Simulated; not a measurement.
# CrO2Au, PBE +U: a self-consistent calculation at fixed positions

Program: an electronic-structure code (development build), plane waves with its own PAW datasets. The cell is a known structure type with other elements put in, then strained and with its atoms displaced. It was generated, and needn't be a real material.

## Input

Lengths are in Å, energies in eV and positions fractional. Keys for the starting density, mixing and convergence are left out.

```yaml
crystal:
  lattice:
    - [2.96358, -0.021483, -0.01933]
    - [-1.500395, 2.537794, 0.009521]
    - [-0.027551, -1.685042, 5.890782]
  atoms:
    - { symbol: Cr, position: [0.424862, 0.968641, 0.505152] }
    - { symbol: O, position: [0.10795, 0.189055, 0.32319] }
    - { symbol: O, position: [0.878891, 0.724529, 0.635215] }
    - { symbol: Au, position: [0.022667, 0.012901, 0.993912] }
kpoints:
  mp_grid: { grid: [7, 7, 3], shift: [0.0, 0.5, 0.5] }
magnetization:
  spin_polarized: true
scf:
  occupations: { method: fermi_dirac, width: 0.0578 }
hamiltonian:
  pseudopotentials: { kind: paw }
  xc: pbe
  hubbard:
    projectors: all-electron-ortho-atomic
    sites: [{ species: Cr, l: d, u_eff: 3.56 }]
basis:
  ecutwfc: 420
```

## Result

- Free energy: -17658.5382 eV per cell, -4414.6345 eV per atom (its zero depends on the PAW datasets)
- Energy extrapolated to zero smearing: -17658.5382 eV per cell
- Valence electrons: 45
- k-points at the start of the run: 74
- Spin: collinear
- Total spin moment of the cell: about 3.0 μB

Electrons near each atom are the smooth valence density's integral over a sphere (radii in Å: Cr 1.40, O 0.95, Au 1.40). The spheres may overlap, only waves up to 11 Å⁻¹ are summed, and the values aren't ionic charges. The spin moments are the program's own, from other spheres that don't overlap.

| Atom | Electrons | Spin moment, μB |
|---|---|---|
| Cr 1 | 14.98 | 2.12 |
| O 2 | 5.84 | -0.01 |
| O 3 | 5.94 | 0.00 |
| Au 4 | 18.07 | 0.01 |

Eigenvalues of the Hubbard occupation matrices (spin up; spin down):

- Cr 1 3d: 0.34 0.34 0.97 0.98 0.98; 0.08 0.10 0.11 0.24 0.26

Long-wave Fourier components of the smooth valence density, as its integral over the cell times exp(-iG·r), in electrons:

| h k l | d, Å | Re | Im |
|---|---|---|---|
| 0 0 1 | 5.890 | -1.86 | 0.20 |
| 0 0 2 | 2.945 | 17.6 | -0.52 |
| 1 -1 0 | 2.550 | 7.54 | -4.22 |
| 1 0 0 | 2.510 | 8.13 | -4.85 |
| 0 1 -1 | 2.502 | 7.48 | -2.19 |
| 1 -1 1 | 2.462 | 18.4 | 1.62 |
| 1 0 -1 | 2.449 | 17.3 | 2.07 |
| 0 1 0 | 2.429 | 17.9 | 1.06 |
| 1 -1 -1 | 2.234 | 9.05 | 3.84 |
| 0 1 -2 | 2.194 | 8.55 | 0.54 |
| 1 0 1 | 2.191 | 8.21 | 1.17 |
| 1 0 -2 | 2.074 | -4.17 | -3.90 |
| 1 -1 2 | 2.069 | -5.01 | -1.49 |
| 0 1 1 | 2.055 | -4.50 | -3.64 |

This state isn't known to be the ground state.
